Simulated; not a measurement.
# NdB2Ru3, r2SCAN +U: a self-consistent calculation at fixed positions

Program: an electronic-structure code (development build), plane waves with its own PAW datasets. The cell matches entry 4331428 of the Crystallography Open Database, at 0.974 times its volume per atom.

## Input

Lengths are in Å, energies in eV and positions fractional. Keys for the starting density, mixing and convergence are left out.

```yaml
crystal:
  lattice:
    - [5.48865007, 0.0, 0.0]
    - [-2.74432504, 4.7533117, 0.0]
    - [0.0, 0.0, 2.98317745]
  atoms:
    - { symbol: Nd, position: [0.0, 0.0, 0.0], spin: 3.0 }
    - { symbol: B, position: [0.3333, 0.6667, 0.0], spin: 0.0 }
    - { symbol: B, position: [0.6666, 0.3333, 0.0], spin: 0.0 }
    - { symbol: Ru, position: [0.5, 0.0, 0.5], spin: -2.0 }
    - { symbol: Ru, position: [0.5, 0.5, 0.5], spin: 2.0 }
    - { symbol: Ru, position: [0.0, 0.5, 0.5], spin: -2.0 }
kpoints:
  mp_grid: { grid: [4, 4, 6], shift: [0.0, 0.0, 0.5] }
magnetization:
  spin_polarized: true
scf:
  occupations: { method: cold, width: 0.1787 }
hamiltonian:
  pseudopotentials: { kind: paw }
  xc: r2scan
  hubbard:
    projectors: all-electron-ortho-atomic
    sites:
      - { species: Nd, l: f, u_eff: 3.73 }
      - { species: Ru, l: d, u_eff: 3.49 }
basis:
  ecutwfc: 500
```

## Result

- Free energy: -25322.9506 eV per cell, -4220.4918 eV per atom (its zero depends on the PAW datasets)
- Energy extrapolated to zero smearing: -25322.9547 eV per cell
- Valence electrons: 68
- k-points at the start of the run: 48 (the crystal's symmetry wasn't imposed)
- Spin: collinear
- Total spin moment of the cell: about 1.4 μB

Electrons near each atom are the smooth valence density's integral over a sphere (radii in Å: Nd 1.40, B 1.15, Ru 1.40). The spheres may overlap, only waves up to 11 Å⁻¹ are summed, and the values aren't ionic charges. The spin moments are the program's own, from other spheres that don't overlap.

| Atom | Electrons | Spin moment, μB |
|---|---|---|
| Nd 1 | 11.63 | 3.13 |
| B 2 | 3.20 | 0.05 |
| B 3 | 3.20 | 0.05 |
| Ru 4 | 15.67 | -0.40 |
| Ru 5 | 15.62 | -0.83 |
| Ru 6 | 15.67 | -0.41 |

Long-wave Fourier components of the smooth valence density, as its integral over the cell times exp(-iG·r), in electrons:

| h k l | d, Å | Re | Im |
|---|---|---|---|
| 0 1 0 | 4.753 | -5.18 | 0.00 |
| 1 -1 0 | 4.753 | -5.32 | 0.00 |
| 1 0 0 | 4.753 | -5.18 | 0.00 |
| 0 0 1 | 2.983 | -19.8 | 0.00 |
| 1 -2 0 | 2.744 | -0.97 | 0.00 |
| 1 1 0 | 2.744 | -1.01 | 0.00 |
| 2 -1 0 | 2.744 | -0.97 | 0.00 |
| 0 1 1 | 2.527 | 12.1 | 0.00 |
| 0 1 -1 | 2.527 | 12.2 | 0.00 |
| 1 -1 1 | 2.527 | 12.1 | 0.00 |
| 1 -1 -1 | 2.527 | 12.1 | 0.00 |
| 1 0 1 | 2.527 | 12.1 | 0.00 |
| 1 0 -1 | 2.527 | 12.2 | 0.00 |
| 0 2 0 | 2.377 | 26.1 | 0.00 |

This state isn't known to be the ground state. An open f shell has many self-consistent states, and a run often ends in a higher one.
